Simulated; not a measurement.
# Na4H2Br2CaAl2Ge2, r2SCAN: a self-consistent calculation at fixed positions

Program: an electronic-structure code (development build), plane waves with its own PAW datasets. The cell is a stack of two films. It was generated, and needn't be a real material.

## Input

Lengths are in Å, energies in eV and positions fractional. Keys for the starting density, mixing and convergence are left out.

```yaml
crystal:
  lattice:
    - [4.222755, -0.118216, 0.055501]
    - [0.19812, -6.586249, -0.105774]
    - [0.145167, 0.165082, 10.841966]
  atoms:
    - { symbol: Na, position: [0.947264, 0.492204, 0.213687] }
    - { symbol: Na, position: [0.460902, 0.942391, 0.215004] }
    - { symbol: Na, position: [0.931097, 0.44563, 0.510166] }
    - { symbol: Na, position: [0.464813, 0.957296, 0.493072] }
    - { symbol: H, position: [0.929781, 0.117267, 0.07082] }
    - { symbol: H, position: [0.369691, 0.303803, 0.364747] }
    - { symbol: Br, position: [0.403826, 0.61566, 0.063686] }
    - { symbol: Br, position: [0.936197, 0.761847, 0.352378] }
    - { symbol: Ca, position: [0.366314, 0.930162, 0.822705] }
    - { symbol: Al, position: [0.898228, 0.584464, 0.688305] }
    - { symbol: Al, position: [0.887918, 0.326932, 0.932803] }
    - { symbol: Ge, position: [0.914017, 0.213039, 0.68062] }
    - { symbol: Ge, position: [0.900781, 0.654981, 0.932726] }
kpoints:
  mp_grid: { grid: [4, 3, 2], shift: [0.5, 0.5, 0.5] }
magnetization:
  spin_polarized: false
scf:
  occupations: { method: fermi_dirac, width: 0.1488 }
  lower_state_search: "off"
hamiltonian:
  pseudopotentials: { kind: paw }
  xc: r2scan
basis:
  ecutwfc: 500
```

## Result

- Free energy: -23079.5670 eV per cell, -1775.3513 eV per atom (its zero depends on the PAW datasets)
- Energy extrapolated to zero smearing: -23079.4109 eV per cell
- Valence electrons: 96
- k-points at the start of the run: 12
- Spin: not polarised

Electrons near each atom are the smooth valence density's integral over a sphere (radii in Å: Na 1.40, H 0.66, Br 1.40, Ca 1.40, Al 1.40, Ge 1.40). The spheres may overlap, only waves up to 11 Å⁻¹ are summed, and the values aren't ionic charges.

| Atom | Electrons |
|---|---|
| Na 1 | 8.52 |
| Na 2 | 8.25 |
| Na 3 | 8.60 |
| Na 4 | 8.21 |
| H 5 | 0.57 |
| H 6 | 0.58 |
| Br 7 | 6.27 |
| Br 8 | 6.25 |
| Ca 9 | 8.37 |
| Al 10 | 2.06 |
| Al 11 | 2.09 |
| Ge 12 | 12.91 |
| Ge 13 | 13.22 |

Long-wave Fourier components of the smooth valence density, as its integral over the cell times exp(-iG·r), in electrons:

| h k l | d, Å | Re | Im |
|---|---|---|---|
| 0 0 1 | 10.835 | 0.95 | 4.23 |
| 0 1 0 | 6.576 | -3.34 | 10.9 |
| 0 1 -1 | 5.704 | -19.1 | 10.1 |
| 0 1 1 | 5.542 | 2.91 | 20.6 |
| 0 0 2 | 5.417 | -0.81 | 0.42 |
| 0 1 -2 | 4.249 | 7.16 | 6.09 |
| 1 0 0 | 4.216 | 16.4 | 9.92 |
| 0 1 2 | 4.116 | -28.3 | 10.5 |
| 1 0 1 | 3.967 | -5.09 | 6.83 |
| 1 0 -1 | 3.893 | 2.84 | -10.7 |
| 1 1 0 | 3.648 | -26.1 | -22.2 |
| 0 0 3 | 3.612 | -8.53 | 12.0 |
| 1 1 1 | 3.463 | 8.90 | 18.4 |
| 1 -1 0 | 3.458 | -33.4 | -4.20 |

This state isn't known to be the ground state.
